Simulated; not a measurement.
# PbH, PBE: a self-consistent calculation at fixed positions

Program: an electronic-structure code (development build), plane waves with its own PAW datasets. The system is an isolated atom, molecule or cluster in a periodic box.

## Input

Lengths are in Å, energies in eV and positions fractional. Keys for the starting density, mixing and convergence are left out.

```yaml
crystal:
  lattice:
    - [13.717128, 0.0, 0.0]
    - [0.0, 13.717128, 0.0]
    - [0.0, 0.0, 13.717128]
  atoms:
    - { symbol: Pb, position: [0.5, 0.5, 0.400726279], spin: 0.5 }
    - { symbol: H, position: [0.5, 0.5, 0.599273721], spin: 0.5 }
kpoints:
  mp_grid: { grid: [1, 1, 1], shift: [0.0, 0.0, 0.0] }
magnetization:
  spin_polarized: true
scf:
  occupations: { method: fermi_dirac, width: 0.0224 }
hamiltonian:
  pseudopotentials: { kind: paw }
  xc: pbe
basis:
  ecutwfc: 420
```

## Result

- Free energy: -11918.3291 eV per cell, -5959.1646 eV per atom (its zero depends on the PAW datasets)
- Energy extrapolated to zero smearing: -11918.3136 eV per cell
- Valence electrons: 15
- k-points at the start of the run: 1
- Spin: collinear
- Total spin moment of the cell: about 1.0 μB

Electrons near each atom are the smooth valence density's integral over a sphere (radii in Å: Pb 1.40, H 0.66). The spheres may overlap, only waves up to 11 Å⁻¹ are summed, and the values aren't ionic charges. The spin moments are the program's own, from other spheres that don't overlap.

| Atom | Electrons | Spin moment, μB |
|---|---|---|
| Pb 1 | 11.79 | 0.25 |
| H 2 | 0.49 | -0.11 |

Long-wave Fourier components of the smooth valence density, as its integral over the cell times exp(-iG·r), in electrons:

| h k l | d, Å | Re | Im |
|---|---|---|---|
| 0 0 1 | 13.717 | -11.7 | -7.00 |
| 0 1 0 | 13.717 | -14.5 | 0.00 |
| 1 0 0 | 13.717 | -14.5 | 0.00 |
| 0 1 1 | 9.700 | 11.3 | 6.77 |
| 0 1 -1 | 9.700 | 11.3 | -6.77 |
| 1 0 1 | 9.700 | 11.3 | 6.77 |
| 1 0 -1 | 9.700 | 11.3 | -6.77 |
| 1 1 0 | 9.700 | 14.0 | 0.00 |
| 1 -1 0 | 9.700 | 14.0 | 0.00 |
| 1 1 1 | 7.920 | -11.0 | -6.55 |
| 1 1 -1 | 7.920 | -11.0 | 6.55 |
| 1 -1 1 | 7.920 | -11.0 | -6.55 |
| 1 -1 -1 | 7.920 | -11.0 | 6.55 |
| 0 0 2 | 6.859 | 4.15 | 10.2 |

This state isn't known to be the ground state.
